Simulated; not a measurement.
# Ge6Mn6Sc, PBE: a self-consistent calculation at fixed positions

Program: an electronic-structure code (development build), plane waves with its own PAW datasets. The cell matches entry 1521310 of the Crystallography Open Database, at 1.016 times its volume per atom.

## Input

Lengths are in Å, energies in eV and positions fractional. Keys for the starting density, mixing and convergence are left out.

```yaml
crystal:
  lattice:
    - [5.188475, 0.0, 0.0]
    - [-2.594238, 4.493354, 0.0]
    - [0.0, 0.0, 8.118993]
  atoms:
    - { symbol: Ge, position: [0.0, 0.0, 0.166] }
    - { symbol: Ge, position: [0.0, 0.0, 0.834] }
    - { symbol: Mn, position: [0.5, 0.0, 0.252] }
    - { symbol: Mn, position: [0.5, 0.5, 0.252] }
    - { symbol: Mn, position: [0.0, 0.5, 0.252] }
    - { symbol: Mn, position: [0.0, 0.5, 0.748] }
    - { symbol: Mn, position: [0.5, 0.5, 0.748] }
    - { symbol: Mn, position: [0.5, 0.0, 0.748] }
    - { symbol: Sc, position: [0.0, 0.0, 0.5] }
    - { symbol: Ge, position: [0.3333, 0.6667, 0.0] }
    - { symbol: Ge, position: [0.6666, 0.3333, 0.0] }
    - { symbol: Ge, position: [0.3333, 0.6667, 0.5] }
    - { symbol: Ge, position: [0.6666, 0.3333, 0.5] }
kpoints:
  mp_grid: { grid: [4, 4, 3], shift: [0.0, 0.0, 0.5] }
magnetization:
  spin_polarized: false
scf:
  occupations: { method: fermi_dirac }
  lower_state_search: "off"
hamiltonian:
  pseudopotentials: { kind: paw }
  xc: pbe
basis:
  ecutwfc: 420
```

## Result

- Free energy: -51300.9005 eV per cell, -3946.2231 eV per atom (its zero depends on the PAW datasets)
- Energy extrapolated to zero smearing: -51300.5334 eV per cell
- Valence electrons: 185
- k-points at the start of the run: 14
- Spin: not polarised

Electrons near each atom are the smooth valence density's integral over a sphere (radii in Å: Ge 1.40, Mn 1.40, Sc 1.40). The spheres may overlap, only waves up to 11 Å⁻¹ are summed, and the values aren't ionic charges.

| Atom | Electrons |
|---|---|
| Ge 1 | 13.00 |
| Ge 2 | 13.00 |
| Mn 3 | 14.83 |
| Mn 4 | 14.83 |
| Mn 5 | 14.83 |
| Mn 6 | 14.83 |
| Mn 7 | 14.83 |
| Mn 8 | 14.83 |
| Sc 9 | 9.55 |
| Ge 10 | 13.07 |
| Ge 11 | 13.07 |
| Ge 12 | 13.24 |
| Ge 13 | 13.24 |

Long-wave Fourier components of the smooth valence density, as its integral over the cell times exp(-iG·r), in electrons:

| h k l | d, Å | Re | Im |
|---|---|---|---|
| 0 0 1 | 8.119 | 2.16 | 0.00 |
| 0 1 0 | 4.493 | -16.9 | 0.00 |
| 1 0 0 | 4.493 | -16.9 | -0.01 |
| 1 -1 0 | 4.493 | -16.9 | -0.01 |
| 0 0 2 | 4.059 | -31.4 | 0.00 |
| 0 1 1 | 3.931 | 3.76 | 0.00 |
| 0 1 -1 | 3.931 | 3.76 | 0.00 |
| 1 0 1 | 3.931 | 3.76 | 0.00 |
| 1 0 -1 | 3.931 | 3.76 | 0.00 |
| 1 -1 1 | 3.931 | 3.76 | 0.00 |
| 1 -1 -1 | 3.931 | 3.76 | 0.00 |
| 0 1 2 | 3.012 | -1.65 | 0.00 |
| 0 1 -2 | 3.012 | -1.65 | 0.00 |
| 1 0 2 | 3.012 | -1.66 | -0.01 |

This state isn't known to be the ground state.
